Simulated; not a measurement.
# Ag6S8P2, PBE: a self-consistent calculation at fixed positions

Program: an electronic-structure code (development build), plane waves with its own PAW datasets. The cell matches entry 1510028 of the Crystallography Open Database, at 1.023 times its volume per atom.

## Input

Lengths are in Å, energies in eV and positions fractional. Keys for the starting density, mixing and convergence are left out.

```yaml
crystal:
  lattice:
    - [7.704307, 0.0, 0.0]
    - [0.0, 6.909394, 0.0]
    - [0.0, 0.0, 6.554756]
  atoms:
    - { symbol: Ag, position: [0.0, 0.645, 0.1202] }
    - { symbol: Ag, position: [0.5, 0.355, 0.6202] }
    - { symbol: S, position: [0.0, 0.3068, 0.2818] }
    - { symbol: S, position: [0.5, 0.6932, 0.7818] }
    - { symbol: S, position: [0.0, 0.5781, 0.7234] }
    - { symbol: S, position: [0.5, 0.4219, 0.2234] }
    - { symbol: S, position: [0.7193, 0.8426, 0.1926] }
    - { symbol: S, position: [0.7807, 0.1574, 0.6926] }
    - { symbol: S, position: [0.2807, 0.8426, 0.1926] }
    - { symbol: S, position: [0.2193, 0.1574, 0.6926] }
    - { symbol: Ag, position: [0.72864, 0.20168, 0.07035] }
    - { symbol: Ag, position: [0.77136, 0.79832, 0.57035] }
    - { symbol: Ag, position: [0.27136, 0.20168, 0.07035] }
    - { symbol: Ag, position: [0.22864, 0.79832, 0.57035] }
    - { symbol: P, position: [0.0, 0.3052, 0.5958] }
    - { symbol: P, position: [0.5, 0.6948, 0.0958] }
kpoints:
  mp_grid: { grid: [3, 3, 3], shift: [0.5, 0.5, 0.0] }
magnetization:
  spin_polarized: false
scf:
  occupations: { method: fermi_dirac }
  lower_state_search: "off"
hamiltonian:
  pseudopotentials: { kind: paw }
  xc: pbe
basis:
  ecutwfc: 420
```

## Result

- Free energy: -54274.1524 eV per cell, -3392.1345 eV per atom (its zero depends on the PAW datasets)
- Energy extrapolated to zero smearing: -54274.1523 eV per cell
- Valence electrons: 172
- k-points at the start of the run: 8
- Spin: not polarised

Electrons near each atom are the smooth valence density's integral over a sphere (radii in Å: Ag 1.40, S 1.32, P 1.39). The spheres may overlap, only waves up to 11 Å⁻¹ are summed, and the values aren't ionic charges.

| Atom | Electrons |
|---|---|
| Ag 1 | 17.98 |
| Ag 2 | 17.98 |
| S 3 | 5.49 |
| S 4 | 5.49 |
| S 5 | 5.49 |
| S 6 | 5.49 |
| S 7 | 5.47 |
| S 8 | 5.47 |
| S 9 | 5.47 |
| S 10 | 5.47 |
| Ag 11 | 18.02 |
| Ag 12 | 18.02 |
| Ag 13 | 18.02 |
| Ag 14 | 18.02 |
| P 15 | 5.45 |
| P 16 | 5.45 |

Long-wave Fourier components of the smooth valence density, as its integral over the cell times exp(-iG·r), in electrons:

| h k l | d, Å | Re | Im |
|---|---|---|---|
| 0 1 0 | 6.909 | -4.66 | 0.00 |
| 1 1 0 | 5.144 | 0.00 | 20.6 |
| 1 -1 0 | 5.144 | 0.00 | -20.6 |
| 1 0 1 | 4.992 | 5.81 | -11.5 |
| 1 0 -1 | 4.992 | 5.81 | 11.5 |
| 0 1 1 | 4.755 | -3.88 | -25.7 |
| 0 1 -1 | 4.755 | 3.88 | -25.7 |
| 1 1 1 | 4.047 | -12.9 | 10.1 |
| 1 1 -1 | 4.047 | -12.9 | -10.1 |
| 1 -1 1 | 4.047 | -12.9 | 10.1 |
| 1 -1 -1 | 4.047 | -12.9 | -10.1 |
| 2 0 0 | 3.852 | -21.3 | 0.00 |
| 0 2 0 | 3.455 | -61.8 | 0.00 |
| 2 1 0 | 3.365 | -47.7 | 0.00 |

This state isn't known to be the ground state.
